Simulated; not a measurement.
# CdBiPd4, PBEsol: a self-consistent calculation at fixed positions

Program: an electronic-structure code (development build), plane waves with its own PAW datasets. The cell is a crystal's, with a point defect. It was generated, and needn't be a real material.

## Input

Lengths are in Å, energies in eV and positions fractional. Keys for the starting density, mixing and convergence are left out.

```yaml
crystal:
  lattice:
    - [0.005781, 3.726065, 3.72381]
    - [3.671774, 0.024615, 3.704976]
    - [3.671049, 3.706505, 0.02534]
  atoms:
    - { symbol: Cd, position: [0.019492, 0.033534, 0.950135] }
    - { symbol: Bi, position: [0.240081, 0.250275, 0.265511] }
    - { symbol: Pd, position: [0.680836, 0.613712, 0.605998], spin: 1, spin_axis: [-0.01773, 0.31934, 0.94747] }
    - { symbol: Pd, position: [0.107179, 0.594299, 0.669335], spin: 1, spin_axis: [-0.5071, -0.49282, 0.70709] }
    - { symbol: Pd, position: [0.661569, 0.657524, 0.102202], spin: 1, spin_axis: [0.54805, 0.77846, -0.306] }
    - { symbol: Pd, position: [0.617581, 0.112823, 0.583931], spin: 1, spin_axis: [0.65143, -0.7573, 0.04617] }
kpoints:
  mp_grid: { grid: [4, 4, 4], shift: [0.0, 0.5, 0.5] }
magnetization:
  noncollinear: true
  spin_orbit: false
scf:
  occupations: { method: fermi_dirac, width: 0.0141 }
hamiltonian:
  pseudopotentials: { kind: paw }
  xc: pbesol
basis:
  ecutwfc: 420
```

## Result

- Free energy: -48051.9258 eV per cell, -8008.6543 eV per atom (its zero depends on the PAW datasets)
- Energy extrapolated to zero smearing: -48051.9243 eV per cell
- Valence electrons: 107
- k-points at the start of the run: 64
- Spin: spinor wavefunctions, with every site's spin moment under 0.01 μB

Electrons near each atom are the smooth valence density's integral over a sphere (radii in Å: Cd 1.40, Bi 1.40, Pd 1.40). The spheres may overlap, only waves up to 11 Å⁻¹ are summed, and the values aren't ionic charges.

| Atom | Electrons |
|---|---|
| Cd 1 | 18.82 |
| Bi 2 | 12.82 |
| Pd 3 | 17.65 |
| Pd 4 | 17.71 |
| Pd 5 | 17.61 |
| Pd 6 | 17.57 |

Long-wave Fourier components of the smooth valence density, as its integral over the cell times exp(-iG·r), in electrons:

| h k l | d, Å | Re | Im |
|---|---|---|---|
| 1 1 1 | 4.284 | -0.01 | -11.9 |
| 1 0 0 | 4.275 | 3.64 | 13.5 |
| 0 1 0 | 4.246 | -3.98 | 6.17 |
| 0 0 1 | 4.245 | -4.83 | 14.5 |
| 1 0 1 | 3.704 | 9.71 | 3.96 |
| 1 1 0 | 3.701 | -10.2 | -4.49 |
| 0 1 1 | 3.668 | 3.44 | 2.01 |
| 2 1 1 | 2.634 | 17.9 | 1.25 |
| 1 1 2 | 2.608 | 15.9 | 8.13 |
| 1 2 1 | 2.608 | 18.0 | -9.31 |
| 1 -1 0 | 2.605 | 17.7 | -1.86 |
| 1 0 -1 | 2.603 | 17.6 | -11.0 |
| 0 1 -1 | 2.603 | 16.6 | 4.11 |
| 2 1 2 | 2.240 | 13.3 | -25.5 |

This state isn't known to be the ground state.
